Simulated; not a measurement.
# P6BaPb, PBE: a self-consistent calculation at fixed positions

Program: an electronic-structure code (development build), plane waves with its own PAW datasets. The cell is a known structure type with other elements put in, at an estimated volume. It was generated, and needn't be a real material.

## Input

Lengths are in Å, energies in eV and positions fractional. Keys for the starting density, mixing and convergence are left out.

```yaml
crystal:
  lattice:
    - [5.415289, 0.0, 0.0]
    - [-0.644006, 5.37686, 0.0]
    - [-0.644006, -0.725747, 5.327655]
  atoms:
    - { symbol: P, position: [0.272, 0.272, 0.861] }
    - { symbol: P, position: [0.861, 0.272, 0.272] }
    - { symbol: P, position: [0.272, 0.861, 0.272] }
    - { symbol: P, position: [0.728, 0.728, 0.139] }
    - { symbol: P, position: [0.728, 0.139, 0.728] }
    - { symbol: P, position: [0.139, 0.728, 0.728] }
    - { symbol: Ba, position: [0.5, 0.5, 0.5] }
    - { symbol: Pb, position: [0.0, 0.0, 0.0] }
kpoints:
  mp_grid: { grid: [4, 4, 4], shift: [0.0, 0.0, 0.0] }
magnetization:
  spin_polarized: false
scf:
  occupations: { method: tetrahedron }
  lower_state_search: "off"
hamiltonian:
  pseudopotentials: { kind: paw }
  xc: pbe
basis:
  ecutwfc: 420
```

## Result

- Free energy: -22374.9521 eV per cell, -2796.8690 eV per atom (its zero depends on the PAW datasets)
- Valence electrons: 54
- k-points at the start of the run: 13
- Spin: not polarised

Electrons near each atom are the smooth valence density's integral over a sphere (radii in Å: P 1.39, Ba 1.40, Pb 1.40). The spheres may overlap, only waves up to 11 Å⁻¹ are summed, and the values aren't ionic charges.

| Atom | Electrons |
|---|---|
| P 1 | 4.59 |
| P 2 | 4.59 |
| P 3 | 4.59 |
| P 4 | 4.59 |
| P 5 | 4.59 |
| P 6 | 4.59 |
| Ba 7 | 7.67 |
| Pb 8 | 13.46 |

Long-wave Fourier components of the smooth valence density, as its integral over the cell times exp(-iG·r), in electrons:

| h k l | d, Å | Re | Im |
|---|---|---|---|
| 0 0 1 | 5.328 | 6.80 | 0.00 |
| 0 1 0 | 5.328 | 6.80 | 0.00 |
| 1 0 0 | 5.328 | 6.80 | 0.00 |
| 0 1 -1 | 4.051 | 10.9 | 0.00 |
| 1 0 -1 | 4.051 | 10.9 | 0.00 |
| 1 -1 0 | 4.051 | 10.9 | 0.00 |
| 1 0 1 | 3.536 | 14.8 | 0.00 |
| 1 1 0 | 3.536 | 14.8 | 0.00 |
| 0 1 1 | 3.536 | 14.8 | 0.00 |
| 1 1 -1 | 3.224 | 7.60 | 0.00 |
| 1 -1 -1 | 3.224 | 7.60 | 0.00 |
| 1 -1 1 | 3.224 | 7.60 | 0.00 |
| 1 1 1 | 2.729 | -2.82 | 0.00 |
| 0 0 2 | 2.664 | 3.62 | 0.00 |

This state isn't known to be the ground state.
